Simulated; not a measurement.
# Co3YbB2, r2SCAN: a self-consistent calculation at fixed positions

Program: an electronic-structure code (development build), plane waves with its own PAW datasets. The cell matches entry 1510630 of the Crystallography Open Database, at 1.029 times its volume per atom.

## Input

Lengths are in Å, energies in eV and positions fractional. Keys for the starting density, mixing and convergence are left out.

```yaml
crystal:
  lattice:
    - [5.03235207, 0.0, 0.0]
    - [-2.51617603, 4.35814813, 0.0]
    - [0.0, 0.0, 3.04868671]
  atoms:
    - { symbol: Co, position: [0.5, 0.0, 0.5] }
    - { symbol: Co, position: [0.5, 0.5, 0.5] }
    - { symbol: Co, position: [0.0, 0.5, 0.5] }
    - { symbol: Yb, position: [0.0, 0.0, 0.0] }
    - { symbol: B, position: [0.3333, 0.6667, 0.0] }
    - { symbol: B, position: [0.6666, 0.3333, 0.0] }
kpoints:
  mp_grid: { grid: [4, 4, 6], shift: [0.0, 0.0, 0.0] }
magnetization:
  spin_polarized: true
scf:
  occupations: { method: gaussian, width: 0.017 }
hamiltonian:
  pseudopotentials: { kind: paw }
  xc: r2scan
basis:
  ecutwfc: 500
```

## Result

- Free energy: -29515.4246 eV per cell, -4919.2374 eV per atom (its zero depends on the PAW datasets)
- Energy extrapolated to zero smearing: -29515.4242 eV per cell
- Valence electrons: 81
- k-points at the start of the run: 52 (the crystal's symmetry wasn't imposed)
- Spin: collinear
- Total spin moment of the cell: about -1.1 μB

Electrons near each atom are the smooth valence density's integral over a sphere (radii in Å: Co 1.39, Yb 1.40, B 1.15). The spheres may overlap, only waves up to 11 Å⁻¹ are summed, and the values aren't ionic charges. The spin moments are the program's own, from other spheres that don't overlap.

| Atom | Electrons | Spin moment, μB |
|---|---|---|
| Co 1 | 17.29 | -0.69 |
| Co 2 | 17.29 | 0.66 |
| Co 3 | 17.28 | -0.70 |
| Yb 4 | 22.06 | -0.50 |
| B 5 | 2.94 | 0.01 |
| B 6 | 2.94 | 0.01 |

Long-wave Fourier components of the smooth valence density, as its integral over the cell times exp(-iG·r), in electrons:

| h k l | d, Å | Re | Im |
|---|---|---|---|
| 0 1 0 | 4.358 | 2.89 | 0.00 |
| 1 0 0 | 4.358 | 2.89 | 0.00 |
| 1 -1 0 | 4.358 | 2.89 | 0.00 |
| 0 0 1 | 3.049 | -18.8 | 0.00 |
| 1 1 0 | 2.516 | 4.98 | 0.00 |
| 1 -2 0 | 2.516 | 4.98 | 0.00 |
| 2 -1 0 | 2.516 | 4.98 | 0.00 |
| 0 1 1 | 2.498 | 24.8 | 0.00 |
| 0 1 -1 | 2.498 | 24.8 | 0.00 |
| 1 0 1 | 2.498 | 24.9 | 0.00 |
| 1 0 -1 | 2.498 | 24.9 | 0.00 |
| 1 -1 1 | 2.498 | 24.8 | 0.00 |
| 1 -1 -1 | 2.498 | 24.8 | 0.00 |
| 0 2 0 | 2.179 | 42.9 | 0.00 |

This state isn't known to be the ground state.
